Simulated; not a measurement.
# Nb10Si6, PBE: a self-consistent calculation at fixed positions

Program: an electronic-structure code (development build), plane waves with its own PAW datasets. The cell is a crystal's, with a point defect. It was generated, and needn't be a real material.

## Input

Lengths are in Å, energies in eV and positions fractional. Keys for the starting density, mixing and convergence are left out.

```yaml
crystal:
  lattice:
    - [0.040687, 6.578094, 0.046213]
    - [6.584256, 0.040687, 0.030176]
    - [3.28518, 3.267594, -5.857577]
  atoms:
    - { symbol: Nb, position: [0.245506, 0.253826, 0.481362] }
    - { symbol: Si, position: [0.746167, 0.771925, 0.477764] }
    - { symbol: Nb, position: [0.801719, 0.305633, 0.708689] }
    - { symbol: Nb, position: [0.319473, 0.467499, 0.705179] }
    - { symbol: Nb, position: [0.497287, 0.991869, 0.70113] }
    - { symbol: Si, position: [0.991621, 0.852181, 0.679508] }
    - { symbol: Nb, position: [0.697328, 0.517635, 0.28312] }
    - { symbol: Nb, position: [0.173114, 0.694036, 0.303609] }
    - { symbol: Nb, position: [0.99996, 0.187027, 0.299935] }
    - { symbol: Nb, position: [0.516479, 0.018259, 0.304616] }
    - { symbol: Nb, position: [0.998866, 0.005696, 0.99954] }
    - { symbol: Nb, position: [0.515544, 0.493134, 0.994189] }
    - { symbol: Si, position: [0.888206, 0.38211, 0.004199] }
    - { symbol: Si, position: [0.358654, 0.096214, 0.0342] }
    - { symbol: Si, position: [0.126701, 0.631188, 0.003691] }
    - { symbol: Si, position: [0.640121, 0.886415, 0.998129] }
kpoints:
  mp_grid: { grid: [3, 3, 3], shift: [0.0, 0.5, 0.0] }
magnetization:
  spin_polarized: false
scf:
  occupations: { method: fermi_dirac }
  lower_state_search: "off"
hamiltonian:
  pseudopotentials: { kind: paw }
  xc: pbe
basis:
  ecutwfc: 420
```

## Result

- Free energy: -49341.5305 eV per cell, -3083.8457 eV per atom (its zero depends on the PAW datasets)
- Energy extrapolated to zero smearing: -49341.3548 eV per cell
- Valence electrons: 154
- k-points at the start of the run: 14
- Spin: not polarised

Electrons near each atom are the smooth valence density's integral over a sphere (radii in Å: Nb 1.40, Si 1.40). The spheres may overlap, only waves up to 11 Å⁻¹ are summed, and the values aren't ionic charges.

| Atom | Electrons |
|---|---|
| Nb 1 | 11.78 |
| Si 2 | 3.70 |
| Nb 3 | 11.49 |
| Nb 4 | 11.39 |
| Nb 5 | 11.47 |
| Si 6 | 3.30 |
| Nb 7 | 11.57 |
| Nb 8 | 11.52 |
| Nb 9 | 11.64 |
| Nb 10 | 11.61 |
| Nb 11 | 11.65 |
| Nb 12 | 11.52 |
| Si 13 | 4.16 |
| Si 14 | 4.20 |
| Si 15 | 4.00 |
| Si 16 | 4.11 |

Long-wave Fourier components of the smooth valence density, as its integral over the cell times exp(-iG·r), in electrons:

| h k l | d, Å | Re | Im |
|---|---|---|---|
| 0 0 1 | 5.895 | -3.47 | -9.55 |
| 1 0 0 | 5.779 | -6.62 | -4.76 |
| 0 1 0 | 5.771 | -0.70 | -17.7 |
| 0 1 1 | 5.726 | 6.90 | 6.75 |
| 1 0 1 | 5.710 | 2.37 | -0.74 |
| 1 1 1 | 4.682 | 12.4 | -0.48 |
| 1 -1 0 | 4.625 | 2.93 | 4.85 |
| 1 1 0 | 3.696 | 6.57 | -4.83 |
| 1 -1 -1 | 3.645 | 16.2 | -1.35 |
| 1 1 2 | 3.637 | 5.02 | 3.64 |
| 1 -1 1 | 3.633 | 2.81 | -5.06 |
| 1 0 -1 | 3.395 | 1.52 | 15.5 |
| 0 1 -1 | 3.388 | -7.09 | 9.61 |
| 0 1 2 | 3.361 | 0.41 | 1.37 |

This state isn't known to be the ground state.
